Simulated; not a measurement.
# Rh2LiO6Ag3, revPBE with spin-orbit coupling: a self-consistent calculation at fixed positions

Program: an electronic-structure code (development build), plane waves with its own PAW datasets. The cell is a known structure type with other elements put in, at an estimated volume. It was generated, and needn't be a real material.

## Input

Lengths are in Å, energies in eV and positions fractional. Keys for the starting density, mixing and convergence are left out.

```yaml
crystal:
  lattice:
    - [2.57956, 4.460069, 0.0]
    - [2.57956, -4.460069, 0.0]
    - [1.745289, 0.0, -6.202426]
  atoms:
    - { symbol: Rh, position: [0.3337, 0.6663, 0.0] }
    - { symbol: Rh, position: [0.6663, 0.3337, 0.0] }
    - { symbol: Li, position: [0.0, 0.0, 0.0] }
    - { symbol: O, position: [0.39, 0.39, 0.848] }
    - { symbol: O, position: [0.61, 0.61, 0.152] }
    - { symbol: O, position: [0.7214, 0.0746, 0.836] }
    - { symbol: O, position: [0.9254, 0.2786, 0.164] }
    - { symbol: O, position: [0.2786, 0.9254, 0.164] }
    - { symbol: O, position: [0.0746, 0.7214, 0.836] }
    - { symbol: Ag, position: [0.8234, 0.1766, 0.5] }
    - { symbol: Ag, position: [0.1766, 0.8234, 0.5] }
    - { symbol: Ag, position: [0.5, 0.5, 0.5] }
kpoints:
  mp_grid: { grid: [4, 4, 3], shift: [0.5, 0.5, 0.5] }
magnetization:
  noncollinear: true
  spin_orbit: true
scf:
  occupations: { method: fermi_dirac }
hamiltonian:
  pseudopotentials: { kind: paw_fr }
  xc: revpbe
basis:
  ecutwfc: 420
```

## Result

- Free energy: -39226.2100 eV per cell, -3268.8508 eV per atom (its zero depends on the PAW datasets)
- Energy extrapolated to zero smearing: -39226.0623 eV per cell
- Valence electrons: 130
- k-points at the start of the run: 16
- Spin: spinor wavefunctions, with every site's spin moment under 0.01 μB

Electrons near each atom are the smooth valence density's integral over a sphere (radii in Å: Rh 1.40, Li 1.40, O 0.95, Ag 1.40). The spheres may overlap, only waves up to 11 Å⁻¹ are summed, and the values aren't ionic charges.

| Atom | Electrons |
|---|---|
| Rh 1 | 17.14 |
| Rh 2 | 17.14 |
| Li 3 | 3.81 |
| O 4 | 5.72 |
| O 5 | 5.72 |
| O 6 | 5.70 |
| O 7 | 5.70 |
| O 8 | 5.70 |
| O 9 | 5.70 |
| Ag 10 | 18.13 |
| Ag 11 | 18.13 |
| Ag 12 | 18.04 |

Long-wave Fourier components of the smooth valence density, as its integral over the cell times exp(-iG·r), in electrons:

| h k l | d, Å | Re | Im |
|---|---|---|---|
| 0 0 1 | 6.202 | -0.59 | 0.00 |
| 1 -1 0 | 4.460 | -16.3 | 0.00 |
| 0 1 0 | 4.339 | -13.3 | 0.00 |
| 1 0 0 | 4.339 | -13.3 | 0.00 |
| 0 1 1 | 4.032 | -9.04 | 0.00 |
| 1 0 1 | 4.032 | -9.04 | 0.00 |
| 1 -1 1 | 3.621 | -7.26 | 0.00 |
| 1 -1 -1 | 3.621 | -7.26 | 0.00 |
| 0 1 -1 | 3.216 | -9.00 | 0.00 |
| 1 0 -1 | 3.216 | -9.00 | 0.00 |
| 0 0 2 | 3.101 | 50.8 | 0.00 |
| 0 1 2 | 2.864 | -9.21 | 0.00 |
| 1 0 2 | 2.864 | -9.21 | 0.00 |
| 1 1 1 | 2.557 | -29.2 | 0.00 |

This state isn't known to be the ground state.
